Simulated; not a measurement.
# Se8Ag4Cu2K2, PBE: a self-consistent calculation at fixed positions

Program: an electronic-structure code (development build), plane waves with its own PAW datasets. The cell is a slab in vacuum. It was generated, and needn't be a real material.

## Input

Lengths are in Å, energies in eV and positions fractional. Keys for the starting density, mixing and convergence are left out.

```yaml
crystal:
  lattice:
    - [4.128957, 0.0, 0.0]
    - [-0.00592, -14.354206, 0.0]
    - [0.0, 0.0, 18.018756]
  atoms:
    - { symbol: Se, position: [0.473043, 0.756654, 0.071653] }
    - { symbol: Se, position: [0.993475, 0.252821, 0.36119] }
    - { symbol: Se, position: [0.969229, 0.001674, 0.028868] }
    - { symbol: Se, position: [0.99671, 0.489661, 0.019767] }
    - { symbol: Se, position: [0.998946, 0.87929, 0.23144] }
    - { symbol: Se, position: [0.469674, 0.388002, 0.198] }
    - { symbol: Se, position: [0.506125, 0.108938, 0.203818] }
    - { symbol: Se, position: [0.956628, 0.619487, 0.233694] }
    - { symbol: Ag, position: [0.988981, 0.048076, 0.302637] }
    - { symbol: Ag, position: [0.45848, 0.561955, 0.12728] }
    - { symbol: Ag, position: [0.510413, 0.934009, 0.132501] }
    - { symbol: Ag, position: [0.978229, 0.443884, 0.309262] }
    - { symbol: Cu, position: [0.946064, 0.756658, 0.156847] }
    - { symbol: Cu, position: [0.455326, 0.258945, 0.301369] }
    - { symbol: K, position: [0.476715, 0.741011, 0.319888] }
    - { symbol: K, position: [0.993, 0.252832, 0.119279] }
kpoints:
  mp_grid: { grid: [4, 2, 1], shift: [0.0, 0.5, 0.0] }
magnetization:
  spin_polarized: false
scf:
  occupations: { method: fermi_dirac }
  lower_state_search: "off"
hamiltonian:
  pseudopotentials: { kind: paw }
  xc: pbe
basis:
  ecutwfc: 420
```

## Result

- Free energy: -90438.9816 eV per cell, -5652.4364 eV per atom (its zero depends on the PAW datasets)
- Energy extrapolated to zero smearing: -90438.6587 eV per cell
- Valence electrons: 260
- k-points at the start of the run: 4
- Spin: not polarised

Electrons near each atom are the smooth valence density's integral over a sphere (radii in Å: Se 1.40, Ag 1.40, Cu 1.40, K 1.40). The spheres may overlap, only waves up to 11 Å⁻¹ are summed, and the values aren't ionic charges.

| Atom | Electrons |
|---|---|
| Se 1 | 14.78 |
| Se 2 | 15.00 |
| Se 3 | 14.61 |
| Se 4 | 14.58 |
| Se 5 | 15.02 |
| Se 6 | 14.82 |
| Se 7 | 14.79 |
| Se 8 | 14.92 |
| Ag 9 | 17.83 |
| Ag 10 | 17.77 |
| Ag 11 | 17.83 |
| Ag 12 | 17.79 |
| Cu 13 | 18.60 |
| Cu 14 | 18.50 |
| K 15 | 7.86 |
| K 16 | 7.83 |

Long-wave Fourier components of the smooth valence density, as its integral over the cell times exp(-iG·r), in electrons:

| h k l | d, Å | Re | Im |
|---|---|---|---|
| 0 0 1 | 18.019 | 68.5 | -195 |
| 0 1 0 | 14.354 | -0.30 | 2.72 |
| 0 1 1 | 11.227 | -2.64 | 38.5 |
| 0 1 -1 | 11.227 | 5.32 | 40.6 |
| 0 0 2 | 9.009 | -75.1 | -50.8 |
| 0 1 2 | 7.631 | 52.3 | 11.6 |
| 0 1 -2 | 7.631 | -56.1 | 20.0 |
| 0 2 0 | 7.177 | 7.97 | 8.42 |
| 0 2 1 | 6.668 | 32.9 | 9.81 |
| 0 2 -1 | 6.668 | 22.0 | -3.68 |
| 0 0 3 | 6.006 | 12.1 | 8.96 |
| 0 2 2 | 5.614 | 19.9 | -13.6 |
| 0 2 -2 | 5.614 | 15.6 | 13.4 |
| 0 1 3 | 5.541 | 13.2 | -40.2 |

This state isn't known to be the ground state.
